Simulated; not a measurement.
# HCd2O2, r2SCAN: a self-consistent calculation at fixed positions

Program: an electronic-structure code (development build), plane waves with its own PAW datasets. The cell is a crystal's, with a point defect. It was generated, and needn't be a real material.

## Input

Lengths are in Å, energies in eV and positions fractional. Keys for the starting density, mixing and convergence are left out.

```yaml
crystal:
  lattice:
    - [0.00533, 3.351902, 0.000751]
    - [3.212285, 0.005117, 0.003493]
    - [1.601061, 1.67691, -7.116376]
  atoms:
    - { symbol: H, position: [0.024165, 0.041754, 0.978141] }
    - { symbol: Cd, position: [0.129501, 0.127389, 0.677084] }
    - { symbol: Cd, position: [0.858227, 0.818701, 0.317006] }
    - { symbol: O, position: [0.452303, 0.96981, 0.008368] }
    - { symbol: O, position: [0.937942, 0.583339, 0.979799] }
kpoints:
  mp_grid: { grid: [6, 6, 3], shift: [0.0, 0.5, 0.0] }
magnetization:
  spin_polarized: false
scf:
  occupations: { method: gaussian, width: 0.0478 }
  lower_state_search: "off"
hamiltonian:
  pseudopotentials: { kind: paw }
  xc: r2scan
basis:
  ecutwfc: 500
```

## Result

- Free energy: -17681.4537 eV per cell, -3536.2907 eV per atom (its zero depends on the PAW datasets)
- Energy extrapolated to zero smearing: -17681.4526 eV per cell
- Valence electrons: 53
- k-points at the start of the run: 54
- Spin: not polarised

Electrons near each atom are the smooth valence density's integral over a sphere (radii in Å: H 0.66, Cd 1.40, O 0.95). The spheres may overlap, only waves up to 11 Å⁻¹ are summed, and the values aren't ionic charges.

| Atom | Electrons |
|---|---|
| H 1 | 0.50 |
| Cd 2 | 18.51 |
| Cd 3 | 18.48 |
| O 4 | 5.36 |
| O 5 | 5.37 |

Long-wave Fourier components of the smooth valence density, as its integral over the cell times exp(-iG·r), in electrons:

| h k l | d, Å | Re | Im |
|---|---|---|---|
| 0 0 1 | 7.119 | -3.33 | 0.25 |
| 0 0 2 | 3.559 | -8.64 | 0.17 |
| 1 0 0 | 3.263 | 18.9 | 0.97 |
| 1 0 1 | 3.262 | 11.3 | 1.76 |
| 0 1 0 | 3.135 | 16.4 | 5.56 |
| 0 1 1 | 3.132 | 14.5 | 4.86 |
| 1 0 -1 | 2.738 | -23.7 | -1.02 |
| 1 0 2 | 2.737 | -25.4 | -0.19 |
| 0 1 -1 | 2.663 | -23.0 | -0.46 |
| 0 1 2 | 2.658 | -23.4 | -3.66 |
| 0 0 3 | 2.373 | 28.6 | 2.11 |
| 1 1 1 | 2.323 | 14.6 | 3.27 |
| 1 -1 0 | 2.316 | 16.2 | -6.02 |
| 1 1 0 | 2.209 | -11.0 | -2.31 |

This state isn't known to be the ground state.
